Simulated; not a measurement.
# Si2Ru2Ti, a composed functional: a self-consistent calculation at fixed positions

Program: an electronic-structure code (development build), plane waves with its own PAW datasets. The cell is a known structure type with other elements put in, then strained and with its atoms displaced. It was generated, and needn't be a real material.

## Input

Lengths are in Å, energies in eV and positions fractional. Keys for the starting density, mixing and convergence are left out.

```yaml
crystal:
  lattice:
    - [-0.058003, 3.777129, -0.008947]
    - [3.789739, -0.058003, -0.014159]
    - [1.883123, 1.870467, -4.612321]
  atoms:
    - { symbol: Si, position: [0.382624, 0.389689, 0.233042] }
    - { symbol: Si, position: [0.629318, 0.598336, 0.766244] }
    - { symbol: Ru, position: [0.743312, 0.258693, 0.495667] }
    - { symbol: Ru, position: [0.256729, 0.749834, 0.508885] }
    - { symbol: Ti, position: [0.0127, 0.01726, 0.985795] }
kpoints:
  mp_grid: { grid: [4, 3, 3], shift: [0, 0, 0] }
magnetization:
  spin_polarized: false
scf:
  occupations: { method: methfessel_paxton, width: 0.0105 }
hamiltonian:
  pseudopotentials: { kind: paw }
  xc: { exchange: pbesol, correlation: pbesol, exx: { coeff: 0.37 } }
basis:
  ecutwfc: 420
```

## Result

The hybrid ran on the mesh above. Its free energy and density were then corrected to a 5×5×4 mesh, by adding the change that a PBEsol run showed between the two meshes.

- Free energy: -15432.7770 eV per cell, -3086.5554 eV per atom (its zero depends on the PAW datasets)
- Valence electrons: 52
- k-points at the start of the run: 19
- Spin: not polarised

Electrons near each atom are the smooth valence density's integral over a sphere (radii in Å: Si 1.40, Ru 1.40, Ti 1.40). The spheres may overlap, only waves up to 11 Å⁻¹ are summed, and the values aren't ionic charges.

| Atom | Electrons |
|---|---|
| Si 1 | 4.73 |
| Si 2 | 4.85 |
| Ru 3 | 16.04 |
| Ru 4 | 16.04 |
| Ti 5 | 10.64 |

Long-wave Fourier components of the smooth valence density, as its integral over the cell times exp(-iG·r), in electrons:

| h k l | d, Å | Re | Im |
|---|---|---|---|
| 0 0 1 | 4.601 | -15.9 | 1.21 |
| 0 1 1 | 3.512 | 5.53 | -0.24 |
| 1 0 1 | 3.499 | 7.41 | 0.13 |
| 0 1 0 | 3.494 | 4.80 | -0.95 |
| 1 0 0 | 3.487 | 4.78 | -0.55 |
| 1 -1 0 | 2.716 | -9.37 | -0.42 |
| 1 1 1 | 2.634 | -9.18 | 0.08 |
| 0 1 2 | 2.393 | 7.20 | 0.39 |
| 1 0 2 | 2.386 | 4.37 | 0.61 |
| 0 1 -1 | 2.375 | 7.14 | -1.12 |
| 1 0 -1 | 2.375 | 6.19 | -1.00 |
| 1 -1 -1 | 2.341 | 20.2 | 0.27 |
| 1 -1 1 | 2.337 | 20.2 | 0.84 |
| 0 0 2 | 2.300 | 18.8 | 0.57 |

This state isn't known to be the ground state.
